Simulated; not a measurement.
# Tl2Co4, r2SCAN: a self-consistent calculation at fixed positions

Program: an electronic-structure code (development build), plane waves with its own PAW datasets. The cell is a known structure type with other elements put in, then strained and with its atoms displaced. It was generated, and needn't be a real material.

## Input

Lengths are in Å, energies in eV and positions fractional. Keys for the starting density, mixing and convergence are left out.

```yaml
crystal:
  lattice:
    - [2.278828, 4.020563, 0.090907]
    - [-2.141293, 3.941157, 0.065604]
    - [0.031564, 0.112722, 5.506661]
  atoms:
    - { symbol: Tl, position: [0.30764, 0.304895, 0.222876] }
    - { symbol: Tl, position: [0.626945, 0.678107, 0.739989] }
    - { symbol: Co, position: [0.309252, 0.335268, 0.753612] }
    - { symbol: Co, position: [0.657549, 0.686061, 0.264342] }
    - { symbol: Co, position: [0.98765, 0.008812, 0.000789] }
    - { symbol: Co, position: [0.01079, 0.995921, 0.478228] }
kpoints:
  mp_grid: { grid: [5, 5, 3], shift: [0.5, 0.0, 0.0] }
magnetization:
  spin_polarized: false
scf:
  occupations: { method: methfessel_paxton, width: 0.2029 }
  lower_state_search: "off"
hamiltonian:
  pseudopotentials: { kind: paw }
  xc: r2scan
basis:
  ecutwfc: 500
```

## Result

- Free energy: -43436.4721 eV per cell, -7239.4120 eV per atom (its zero depends on the PAW datasets)
- Energy extrapolated to zero smearing: -43436.4794 eV per cell
- Valence electrons: 94
- k-points at the start of the run: 38
- Spin: not polarised

Electrons near each atom are the smooth valence density's integral over a sphere (radii in Å: Tl 1.40, Co 1.39). The spheres may overlap, only waves up to 11 Å⁻¹ are summed, and the values aren't ionic charges.

| Atom | Electrons |
|---|---|
| Tl 1 | 11.54 |
| Tl 2 | 11.49 |
| Co 3 | 16.53 |
| Co 4 | 16.61 |
| Co 5 | 16.29 |
| Co 6 | 16.27 |

Long-wave Fourier components of the smooth valence density, as its integral over the cell times exp(-iG·r), in electrons:

| h k l | d, Å | Re | Im |
|---|---|---|---|
| 0 0 1 | 5.503 | 0.23 | -1.99 |
| 1 1 0 | 3.977 | 1.99 | -3.49 |
| 1 0 0 | 3.921 | 6.04 | -3.14 |
| 0 1 0 | 3.806 | 8.68 | 0.09 |
| 1 1 1 | 3.286 | -9.62 | 3.81 |
| 1 0 1 | 3.238 | 11.3 | -2.96 |
| 1 1 -1 | 3.164 | 9.27 | 2.93 |
| 1 0 -1 | 3.150 | -10.3 | 1.12 |
| 0 1 1 | 3.145 | 9.93 | -8.12 |
| 0 1 -1 | 3.116 | -9.58 | 0.20 |
| 0 0 2 | 2.752 | -12.5 | 3.00 |
| 2 1 0 | 2.309 | 51.1 | 7.22 |
| 1 1 2 | 2.306 | 40.5 | 4.53 |
| 1 0 2 | 2.283 | 33.4 | 4.61 |

This state isn't known to be the ground state.
